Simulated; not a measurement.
# Fe2O2Cl2, r2SCAN +U: a self-consistent calculation at fixed positions

Program: an electronic-structure code (development build), plane waves with its own PAW datasets. The cell is a known structure type with other elements put in, then strained and with its atoms displaced. It was generated, and needn't be a real material.

## Input

Lengths are in Å, energies in eV and positions fractional. Keys for the starting density, mixing and convergence are left out.

```yaml
crystal:
  lattice:
    - [3.565965, -0.007623, -0.003539]
    - [-0.007623, 3.561371, 0.009629]
    - [-0.005973, 0.016254, 5.987931]
  atoms:
    - { symbol: Fe, position: [0.99399, 0.501671, 0.174874] }
    - { symbol: Fe, position: [0.506246, 0.997402, 0.813834] }
    - { symbol: O, position: [0.002899, 0.997482, 0.001437] }
    - { symbol: O, position: [0.500436, 0.509052, 0.994874] }
    - { symbol: Cl, position: [0.980558, 0.490959, 0.645484] }
    - { symbol: Cl, position: [0.50788, 0.99509, 0.351689] }
kpoints:
  mp_grid: { grid: [5, 5, 3], shift: [0.0, 0.0, 0.5] }
magnetization:
  spin_polarized: true
scf:
  occupations: { method: fermi_dirac, width: 0.1422 }
hamiltonian:
  pseudopotentials: { kind: paw }
  xc: r2scan
  hubbard:
    projectors: all-electron-ortho-atomic
    sites: [{ species: Fe, l: d, u_eff: 2.62 }]
basis:
  ecutwfc: 500
```

## Result

- Free energy: -12274.4940 eV per cell, -2045.7490 eV per atom (its zero depends on the PAW datasets)
- Energy extrapolated to zero smearing: -12274.4904 eV per cell
- Valence electrons: 58
- k-points at the start of the run: 38
- Spin: collinear
- Total spin moment of the cell: about 0.0 μB

Electrons near each atom are the smooth valence density's integral over a sphere (radii in Å: Fe 1.40, O 0.95, Cl 1.28). The spheres may overlap, only waves up to 11 Å⁻¹ are summed, and the values aren't ionic charges. The spin moments are the program's own, from other spheres that don't overlap.

| Atom | Electrons | Spin moment, μB |
|---|---|---|
| Fe 1 | 15.15 | 3.90 |
| Fe 2 | 15.10 | -3.89 |
| O 3 | 5.72 | 0.00 |
| O 4 | 5.72 | 0.00 |
| Cl 5 | 6.32 | -0.07 |
| Cl 6 | 6.31 | 0.06 |

Long-wave Fourier components of the smooth valence density, as its integral over the cell times exp(-iG·r), in electrons:

| h k l | d, Å | Re | Im |
|---|---|---|---|
| 0 0 1 | 5.988 | 16.2 | 0.50 |
| 1 0 0 | 3.566 | -0.03 | 1.61 |
| 0 1 0 | 3.561 | 0.02 | 0.57 |
| 0 1 1 | 3.068 | -0.48 | 14.9 |
| 1 0 -1 | 3.067 | 0.93 | 14.7 |
| 1 0 1 | 3.061 | 0.45 | -14.8 |
| 0 1 -1 | 3.054 | -0.85 | -13.8 |
| 0 0 2 | 2.994 | -7.05 | -0.83 |
| 1 -1 0 | 2.525 | -17.3 | 0.19 |
| 1 1 0 | 2.514 | -17.2 | -0.70 |
| 1 -1 -1 | 2.331 | 2.63 | 0.24 |
| 1 -1 1 | 2.322 | 1.30 | -0.13 |
| 1 1 1 | 2.320 | 1.83 | -0.20 |
| 1 1 -1 | 2.316 | 2.00 | 0.11 |

This state isn't known to be the ground state.
